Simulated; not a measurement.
# PtK2Br6, r2SCANh: a self-consistent calculation at fixed positions

Program: an electronic-structure code (development build), plane waves with its own PAW datasets. The cell is strained, with displaced atoms. It was generated, and needn't be a real material.

## Input

Lengths are in Å, energies in eV and positions fractional. Keys for the starting density, mixing and convergence are left out.

```yaml
crystal:
  lattice:
    - [-0.284583, 5.26004, 5.282497]
    - [4.859753, 0.026977, 4.970936]
    - [5.085043, 5.173769, -0.198312]
  atoms:
    - { symbol: Pt, position: [0.995022, 0.00498, 0.000506] }
    - { symbol: K, position: [0.246539, 0.264453, 0.250579] }
    - { symbol: K, position: [0.7437, 0.749504, 0.748313] }
    - { symbol: Br, position: [0.761261, 0.238043, 0.237729] }
    - { symbol: Br, position: [0.238654, 0.767382, 0.237483] }
    - { symbol: Br, position: [0.216619, 0.792362, 0.756644] }
    - { symbol: Br, position: [0.762902, 0.241382, 0.750927] }
    - { symbol: Br, position: [0.237114, 0.252253, 0.758712] }
    - { symbol: Br, position: [0.76163, 0.757091, 0.243977] }
kpoints:
  mp_grid: { grid: [2, 2, 2], shift: [0, 0, 0] }
magnetization:
  spin_polarized: false
scf:
  occupations: { method: methfessel_paxton, width: 0.028 }
hamiltonian:
  pseudopotentials: { kind: paw }
  xc: r2scanh
basis:
  ecutwfc: 500
```

## Result

The hybrid ran on the mesh above. Its free energy and density were then corrected to a 3×3×3 mesh, by adding the change that an r2SCAN run showed between the two meshes.

- Free energy: -32386.1954 eV per cell, -3598.4662 eV per atom (its zero depends on the PAW datasets)
- Valence electrons: 78
- k-points at the start of the run: 8
- Spin: not polarised

Electrons near each atom are the smooth valence density's integral over a sphere (radii in Å: Pt 1.40, K 1.40, Br 1.40). The spheres may overlap, only waves up to 11 Å⁻¹ are summed, and the values aren't ionic charges.

| Atom | Electrons |
|---|---|
| Pt 1 | 17.08 |
| K 2 | 7.78 |
| K 3 | 7.78 |
| Br 4 | 6.17 |
| Br 5 | 6.10 |
| Br 6 | 6.22 |
| Br 7 | 6.10 |
| Br 8 | 6.07 |
| Br 9 | 6.08 |

Long-wave Fourier components of the smooth valence density, as the integral over the cell of the density times exp(-iG·r), in electrons:

| h k l | d, Å | Re | Im |
|---|---|---|---|
| 1 0 0 | 6.242 | 19.0 | 0.60 |
| 0 0 1 | 6.107 | 17.2 | -0.02 |
| 1 1 1 | 5.799 | 18.3 | -0.10 |
| 0 1 0 | 5.760 | 17.6 | -0.68 |
| 1 1 0 | 5.206 | 11.2 | -0.15 |
| 1 0 1 | 5.202 | 11.2 | 0.47 |
| 0 1 1 | 5.096 | 11.3 | 0.54 |
| 1 0 -1 | 3.835 | 16.8 | -0.07 |
| 2 1 1 | 3.719 | 16.5 | 1.32 |
| 1 -1 0 | 3.659 | 16.7 | 0.52 |
| 0 1 -1 | 3.642 | 16.2 | -1.09 |
| 1 1 2 | 3.623 | 16.2 | -0.85 |
| 1 2 1 | 3.475 | 16.1 | 0.01 |
| 2 1 0 | 3.245 | 12.3 | 0.41 |

This state isn't known to be the ground state.
